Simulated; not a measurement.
# Co4Tb2, PBE: a self-consistent calculation at fixed positions

Program: an electronic-structure code (development build), plane waves with its own PAW datasets. The cell is a known structure type with other elements put in, at an estimated volume. It was generated, and needn't be a real material.

## Input

Lengths are in Å, energies in eV and positions fractional. Keys for the starting density, mixing and convergence are left out.

```yaml
crystal:
  lattice:
    - [0.0, 3.66119, 3.66119]
    - [3.66119, 0.0, 3.66119]
    - [3.66119, 3.66119, 0.0]
  atoms:
    - { symbol: Co, position: [0.625, 0.625, 0.625] }
    - { symbol: Co, position: [0.125, 0.625, 0.625] }
    - { symbol: Co, position: [0.625, 0.625, 0.125] }
    - { symbol: Co, position: [0.625, 0.125, 0.625] }
    - { symbol: Tb, position: [0.0, 0.0, 0.0] }
    - { symbol: Tb, position: [0.25, 0.25, 0.25] }
kpoints:
  mp_grid: { grid: [4, 4, 4], shift: [0.0, 0.0, 0.0] }
magnetization:
  spin_polarized: false
scf:
  occupations: { method: fermi_dirac, width: 0.0544 }
  lower_state_search: "off"
hamiltonian:
  pseudopotentials: { kind: paw }
  xc: pbe
basis:
  ecutwfc: 420
```

## Result

- Free energy: -40381.8770 eV per cell, -6730.3128 eV per atom (its zero depends on the PAW datasets)
- Energy extrapolated to zero smearing: -40381.5377 eV per cell
- Valence electrons: 106
- k-points at the start of the run: 8
- Spin: not polarised

Electrons near each atom are the smooth valence density's integral over a sphere (radii in Å: Co 1.39, Tb 1.40). The spheres may overlap, only waves up to 11 Å⁻¹ are summed, and the values aren't ionic charges.

| Atom | Electrons |
|---|---|
| Co 1 | 16.63 |
| Co 2 | 16.63 |
| Co 3 | 16.63 |
| Co 4 | 16.63 |
| Tb 5 | 17.02 |
| Tb 6 | 17.02 |

Long-wave Fourier components of the smooth valence density, as its integral over the cell times exp(-iG·r), in electrons:

| h k l | d, Å | Re | Im |
|---|---|---|---|
| 0 0 1 | 4.228 | -6.07 | 6.07 |
| 0 1 0 | 4.228 | -6.07 | 6.07 |
| 1 0 0 | 4.228 | -6.07 | 6.07 |
| 1 1 1 | 4.228 | -6.07 | -6.07 |
| 1 2 1 | 2.589 | 20.4 | 0.00 |
| 2 1 1 | 2.589 | 20.4 | 0.00 |
| 0 1 -1 | 2.589 | 20.4 | 0.00 |
| 1 0 -1 | 2.589 | 20.4 | 0.00 |
| 1 1 2 | 2.589 | 20.4 | 0.00 |
| 1 -1 0 | 2.589 | 20.4 | 0.00 |
| 0 1 2 | 2.208 | 23.3 | 23.3 |
| 0 2 1 | 2.208 | 23.3 | 23.3 |
| 1 0 2 | 2.208 | 23.3 | 23.3 |
| 1 1 -1 | 2.208 | 23.3 | -23.3 |

This state isn't known to be the ground state.
